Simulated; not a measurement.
# VZr2Si2, PBE: a self-consistent calculation at fixed positions

Program: an electronic-structure code (development build), plane waves with its own PAW datasets. The cell is a crystal's, with a point defect. It was generated, and needn't be a real material.

## Input

Lengths are in Å, energies in eV and positions fractional. Keys for the starting density, mixing and convergence are left out.

```yaml
crystal:
  lattice:
    - [3.67359, -0.029087, -0.001979]
    - [-0.029087, 3.685749, -0.005454]
    - [-0.003862, -0.010644, 7.154405]
  atoms:
    - { symbol: V, position: [0.497217, 0.491288, 0.99642] }
    - { symbol: Zr, position: [0.509995, 0.991265, 0.641381] }
    - { symbol: Zr, position: [0.008349, 0.491096, 0.352836] }
    - { symbol: Si, position: [0.512564, 0.00553, 0.26031] }
    - { symbol: Si, position: [0.992681, 0.489265, 0.753176] }
kpoints:
  mp_grid: { grid: [5, 5, 3], shift: [0.0, 0.5, 0.5] }
magnetization:
  spin_polarized: false
scf:
  occupations: { method: fermi_dirac }
  lower_state_search: "off"
hamiltonian:
  pseudopotentials: { kind: paw }
  xc: pbe
basis:
  ecutwfc: 420
```

## Result

- Free energy: -12553.2523 eV per cell, -2510.6505 eV per atom (its zero depends on the PAW datasets)
- Energy extrapolated to zero smearing: -12553.1639 eV per cell
- Valence electrons: 45
- k-points at the start of the run: 38
- Spin: not polarised

Electrons near each atom are the smooth valence density's integral over a sphere (radii in Å: V 1.40, Zr 1.40, Si 1.40). The spheres may overlap, only waves up to 11 Å⁻¹ are summed, and the values aren't ionic charges.

| Atom | Electrons |
|---|---|
| V 1 | 11.97 |
| Zr 2 | 10.11 |
| Zr 3 | 10.12 |
| Si 4 | 3.61 |
| Si 5 | 3.60 |

Long-wave Fourier components of the smooth valence density, as its integral over the cell times exp(-iG·r), in electrons:

| h k l | d, Å | Re | Im |
|---|---|---|---|
| 0 0 1 | 7.154 | -1.13 | 0.04 |
| 0 1 0 | 3.685 | -9.42 | -0.73 |
| 1 0 0 | 3.673 | -9.41 | 0.15 |
| 0 0 2 | 3.577 | 2.60 | 0.61 |
| 0 1 -1 | 3.280 | -8.57 | -7.73 |
| 0 1 1 | 3.272 | -9.60 | 6.75 |
| 1 0 -1 | 3.269 | -7.92 | 7.42 |
| 1 0 1 | 3.266 | -9.01 | -7.84 |
| 1 -1 0 | 2.623 | -3.65 | 0.86 |
| 1 1 0 | 2.581 | -3.43 | 0.56 |
| 0 1 -2 | 2.571 | -7.37 | 9.30 |
| 1 0 -2 | 2.564 | -8.05 | -9.07 |
| 0 1 2 | 2.563 | -6.28 | -9.86 |
| 1 0 2 | 2.561 | -6.97 | 8.66 |

This state isn't known to be the ground state.
